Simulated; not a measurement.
# I5FHfK2, PBE: a self-consistent calculation at fixed positions

Program: an electronic-structure code (development build), plane waves with its own PAW datasets. The cell is a crystal's, with a point defect. It was generated, and needn't be a real material.

## Input

Lengths are in Å, energies in eV and positions fractional. Keys for the starting density, mixing and convergence are left out.

```yaml
crystal:
  lattice:
    - [0.06364, 5.434334, 5.437206]
    - [5.697463, 0.016675, 5.484171]
    - [5.911967, 5.695803, -0.197829]
  atoms:
    - { symbol: I, position: [0.759353, 0.246758, 0.250412] }
    - { symbol: I, position: [0.238776, 0.757316, 0.250408] }
    - { symbol: F, position: [0.2498, 0.766906, 0.743562] }
    - { symbol: I, position: [0.762855, 0.250889, 0.745826] }
    - { symbol: I, position: [0.246773, 0.247413, 0.753848] }
    - { symbol: I, position: [0.753795, 0.763294, 0.254998] }
    - { symbol: Hf, position: [0.996467, 0.006106, 0.008088] }
    - { symbol: K, position: [0.239897, 0.243234, 0.269664] }
    - { symbol: K, position: [0.749821, 0.764224, 0.739398] }
kpoints:
  mp_grid: { grid: [3, 3, 3], shift: [0.5, 0.0, 0.5] }
magnetization:
  spin_polarized: false
scf:
  occupations: { method: fermi_dirac, width: 0.0318 }
  lower_state_search: "off"
hamiltonian:
  pseudopotentials: { kind: paw }
  xc: pbe
basis:
  ecutwfc: 420
```

## Result

- Free energy: -57178.3403 eV per cell, -6353.1489 eV per atom (its zero depends on the PAW datasets)
- Energy extrapolated to zero smearing: -57178.3403 eV per cell
- Valence electrons: 136
- k-points at the start of the run: 14
- Spin: not polarised

Electrons near each atom are the smooth valence density's integral over a sphere (radii in Å: I 1.40, F 0.96, Hf 1.40, K 1.40). The spheres may overlap, only waves up to 11 Å⁻¹ are summed, and the values aren't ionic charges.

| Atom | Electrons |
|---|---|
| I 1 | 15.16 |
| I 2 | 15.18 |
| F 3 | 6.58 |
| I 4 | 15.16 |
| I 5 | 15.17 |
| I 6 | 15.18 |
| Hf 7 | 23.87 |
| K 8 | 7.77 |
| K 9 | 7.77 |

Long-wave Fourier components of the smooth valence density, as its integral over the cell times exp(-iG·r), in electrons:

| h k l | d, Å | Re | Im |
|---|---|---|---|
| 0 0 1 | 6.757 | 21.1 | -9.35 |
| 1 1 1 | 6.444 | 26.5 | -9.80 |
| 0 1 0 | 6.429 | 27.4 | -9.11 |
| 1 0 0 | 6.349 | 27.4 | 8.52 |
| 0 1 1 | 5.766 | 44.8 | -3.37 |
| 1 1 0 | 5.554 | 29.3 | -1.63 |
| 1 0 1 | 5.548 | 29.3 | -2.34 |
| 1 1 2 | 4.098 | 13.3 | -4.52 |
| 1 0 -1 | 4.051 | 13.4 | 2.25 |
| 0 1 -1 | 4.013 | 1.12 | 0.76 |
| 1 2 1 | 3.951 | 13.7 | -0.17 |
| 1 -1 0 | 3.905 | 13.6 | 2.60 |
| 2 1 1 | 3.843 | 1.76 | -0.17 |
| 0 1 2 | 3.541 | 17.6 | 2.73 |

This state isn't known to be the ground state.
